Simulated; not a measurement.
# Sc4Se3K, a composed functional: a self-consistent calculation at fixed positions

Program: an electronic-structure code (development build), plane waves with its own PAW datasets. The cell is a known structure type with other elements put in, then strained and with its atoms displaced. It was generated, and needn't be a real material.

## Input

Lengths are in Å, energies in eV and positions fractional. Keys for the starting density, mixing and convergence are left out.

```yaml
crystal:
  lattice:
    - [2.356674, 3.990673, -0.052296]
    - [-2.209297, 3.905585, 0.003849]
    - [-0.199427, -2.706965, 12.364275]
  atoms:
    - { symbol: Sc, position: [0.133028, 0.09187, 0.27779] }
    - { symbol: Sc, position: [0.955981, 0.86165, 0.740803] }
    - { symbol: Sc, position: [0.333493, 0.302333, 0.923145] }
    - { symbol: Sc, position: [0.739996, 0.689991, 0.10999] }
    - { symbol: Se, position: [0.298614, 0.194521, 0.688264] }
    - { symbol: Se, position: [0.855562, 0.677759, 0.32543] }
    - { symbol: Se, position: [0.957846, 0.063611, 0.995219] }
    - { symbol: K, position: [0.591065, 0.436837, 0.487036] }
kpoints:
  mp_grid: { grid: [3, 3, 1], shift: [0, 0, 0] }
magnetization:
  spin_polarized: false
scf:
  occupations: { method: cold, width: 0.0656 }
hamiltonian:
  pseudopotentials: { kind: paw }
  xc: { exchange: pbesol, correlation: pbesol, exx: { coeff: 0.342 } }
basis:
  ecutwfc: 420
```

## Result

The hybrid ran on the mesh above. Its free energy and density were then corrected to a 5×5×2 mesh, by adding the change that a PBEsol run showed between the two meshes.

- Free energy: -26348.5800 eV per cell, -3293.5725 eV per atom (its zero depends on the PAW datasets)
- Valence electrons: 101
- k-points at the start of the run: 5
- Spin: not polarised

Electrons near each atom are the smooth valence density's integral over a sphere (radii in Å: Sc 1.40, Se 1.40, K 1.40). The spheres may overlap, only waves up to 11 Å⁻¹ are summed, and the values aren't ionic charges.

| Atom | Electrons |
|---|---|
| Sc 1 | 9.55 |
| Sc 2 | 9.39 |
| Sc 3 | 9.43 |
| Sc 4 | 9.39 |
| Se 5 | 15.13 |
| Se 6 | 15.29 |
| Se 7 | 15.11 |
| K 8 | 7.85 |

Long-wave Fourier components of the smooth valence density, as its integral over the cell times exp(-iG·r), in electrons:

| h k l | d, Å | Re | Im |
|---|---|---|---|
| 0 0 1 | 12.345 | 9.12 | -1.37 |
| 0 0 2 | 6.172 | -7.99 | 4.33 |
| 0 0 3 | 4.115 | 33.2 | -3.52 |
| 1 0 0 | 3.980 | 19.2 | 1.97 |
| 1 0 -1 | 3.946 | -10.4 | 9.86 |
| 1 1 -1 | 3.928 | 23.0 | -1.29 |
| 0 1 0 | 3.873 | 10.4 | -6.42 |
| 1 1 0 | 3.850 | -13.9 | 1.27 |
| 0 1 -1 | 3.794 | -6.38 | -12.7 |
| 1 0 1 | 3.648 | 29.5 | -7.79 |
| 1 1 -2 | 3.645 | 31.9 | -4.12 |
| 0 1 1 | 3.604 | 30.0 | 5.02 |
| 1 0 -2 | 3.571 | -5.89 | 2.90 |
| 1 1 1 | 3.466 | -8.06 | 4.67 |

This state isn't known to be the ground state.
